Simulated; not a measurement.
# BCoGa5, LDA: a self-consistent calculation at fixed positions

Program: an electronic-structure code (development build), plane waves with its own PAW datasets. The cell is a known structure type with other elements put in, at an estimated volume. It was generated, and needn't be a real material.

## Input

Lengths are in Å, energies in eV and positions fractional. Keys for the starting density, mixing and convergence are left out.

```yaml
crystal:
  lattice:
    - [4.039605, 0.0, 0.0]
    - [0.0, 4.039605, 0.0]
    - [0.0, 0.0, 6.485542]
  atoms:
    - { symbol: B, position: [0.0, 0.0, 0.0] }
    - { symbol: Co, position: [0.0, 0.0, 0.5] }
    - { symbol: Ga, position: [0.5, 0.5, 0.0] }
    - { symbol: Ga, position: [0.5, 0.0, 0.30735] }
    - { symbol: Ga, position: [0.0, 0.5, 0.30735] }
    - { symbol: Ga, position: [0.5, 0.0, 0.69265] }
    - { symbol: Ga, position: [0.0, 0.5, 0.69265] }
kpoints:
  mp_grid: { grid: [5, 5, 3], shift: [0.0, 0.0, 0.0] }
magnetization:
  spin_polarized: false
scf:
  occupations: { method: tetrahedron }
  lower_state_search: "off"
hamiltonian:
  pseudopotentials: { kind: paw }
  xc: lda
basis:
  ecutwfc: 420
```

## Result

- Free energy: -23744.6466 eV per cell, -3392.0924 eV per atom (its zero depends on the PAW datasets)
- Valence electrons: 85
- k-points at the start of the run: 12
- Spin: not polarised

Electrons near each atom are the smooth valence density's integral over a sphere (radii in Å: B 1.15, Co 1.39, Ga 1.40). The spheres may overlap, only waves up to 11 Å⁻¹ are summed, and the values aren't ionic charges.

| Atom | Electrons |
|---|---|
| B 1 | 2.24 |
| Co 2 | 17.25 |
| Ga 3 | 11.87 |
| Ga 4 | 12.15 |
| Ga 5 | 12.15 |
| Ga 6 | 12.15 |
| Ga 7 | 12.15 |

Long-wave Fourier components of the smooth valence density, as its integral over the cell times exp(-iG·r), in electrons:

| h k l | d, Å | Re | Im |
|---|---|---|---|
| 0 0 1 | 6.486 | -18.2 | 0.00 |
| 0 1 0 | 4.040 | 5.85 | 0.00 |
| 1 0 0 | 4.040 | 5.85 | 0.00 |
| 0 1 1 | 3.429 | -21.7 | 0.00 |
| 0 1 -1 | 3.429 | -21.7 | 0.00 |
| 1 0 1 | 3.429 | -21.7 | 0.00 |
| 1 0 -1 | 3.429 | -21.7 | 0.00 |
| 0 0 2 | 3.243 | -4.25 | 0.00 |
| 1 1 0 | 2.856 | -13.0 | 0.00 |
| 1 -1 0 | 2.856 | -13.0 | 0.00 |
| 1 1 1 | 2.614 | 9.44 | 0.00 |
| 1 1 -1 | 2.614 | 9.44 | 0.00 |
| 1 -1 1 | 2.614 | 9.44 | 0.00 |
| 1 -1 -1 | 2.614 | 9.44 | 0.00 |

This state isn't known to be the ground state.
